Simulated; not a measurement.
# RuSi2S2CuSc, r2SCAN: a self-consistent calculation at fixed positions

Program: an electronic-structure code (development build), plane waves with its own PAW datasets. The cell is a stack of two films. It was generated, and needn't be a real material.

## Input

Lengths are in Å, energies in eV and positions fractional. Keys for the starting density, mixing and convergence are left out.

```yaml
crystal:
  lattice:
    - [3.636512, 0.012013, 0.004957]
    - [1.80785, -3.168723, -0.002271]
    - [0.014759, 0.01633, 10.890217]
  atoms:
    - { symbol: Ru, position: [0.120652, 0.34217, 0.081136], spin: 2.0 }
    - { symbol: Si, position: [0.563392, 0.628872, 0.239075], spin: 0.0 }
    - { symbol: Si, position: [0.930605, 0.86731, 0.270156], spin: 0.0 }
    - { symbol: S, position: [0.149916, 0.743706, 0.473386], spin: 0.0 }
    - { symbol: S, position: [0.50792, 0.114161, 0.756733], spin: 0.0 }
    - { symbol: Cu, position: [0.216146, 0.707837, 0.857599], spin: 1.0 }
    - { symbol: Sc, position: [0.906315, 0.389856, 0.60431], spin: 0.0 }
kpoints:
  mp_grid: { grid: [6, 6, 2], shift: [0.0, 0.5, 0.5] }
magnetization:
  spin_polarized: true
scf:
  occupations: { method: gaussian, width: 0.0288 }
hamiltonian:
  pseudopotentials: { kind: paw }
  xc: r2scan
basis:
  ecutwfc: 500
```

## Result

- Free energy: -17752.3822 eV per cell, -2536.0546 eV per atom (its zero depends on the PAW datasets)
- Energy extrapolated to zero smearing: -17752.3816 eV per cell
- Valence electrons: 66
- k-points at the start of the run: 36
- Spin: collinear
- Total spin moment of the cell: about 1.6 μB

Electrons near each atom are the smooth valence density's integral over a sphere (radii in Å: Ru 1.40, Si 1.40, S 1.32, Cu 1.40, Sc 1.40). The spheres may overlap, only waves up to 11 Å⁻¹ are summed, and the values aren't ionic charges. The spin moments are the program's own, from other spheres that don't overlap.

| Atom | Electrons | Spin moment, μB |
|---|---|---|
| Ru 1 | 14.76 | 1.50 |
| Si 2 | 4.21 | 0.01 |
| Si 3 | 4.18 | 0.01 |
| S 4 | 5.56 | 0.00 |
| S 5 | 5.56 | 0.01 |
| Cu 6 | 18.46 | 0.03 |
| Sc 7 | 9.60 | -0.03 |

Long-wave Fourier components of the smooth valence density, as its integral over the cell times exp(-iG·r), in electrons:

| h k l | d, Å | Re | Im |
|---|---|---|---|
| 0 0 1 | 10.890 | 11.2 | 10.8 |
| 0 0 2 | 5.445 | 0.06 | -1.02 |
| 0 0 3 | 3.630 | -14.1 | 0.63 |
| 0 1 0 | 3.175 | -12.5 | 4.67 |
| 1 0 0 | 3.164 | 14.7 | -19.0 |
| 1 1 0 | 3.147 | 2.54 | 2.10 |
| 0 1 -1 | 3.050 | 5.38 | 3.46 |
| 0 1 1 | 3.045 | -11.9 | 0.94 |
| 1 0 1 | 3.042 | 8.28 | -16.2 |
| 1 0 -1 | 3.036 | -4.19 | -14.6 |
| 1 1 1 | 3.024 | -5.09 | 16.0 |
| 1 1 -1 | 3.022 | 3.53 | -5.43 |
| 0 1 -2 | 2.746 | 19.1 | -10.5 |
| 1 0 2 | 2.741 | 19.2 | -8.63 |

This state isn't known to be the ground state.
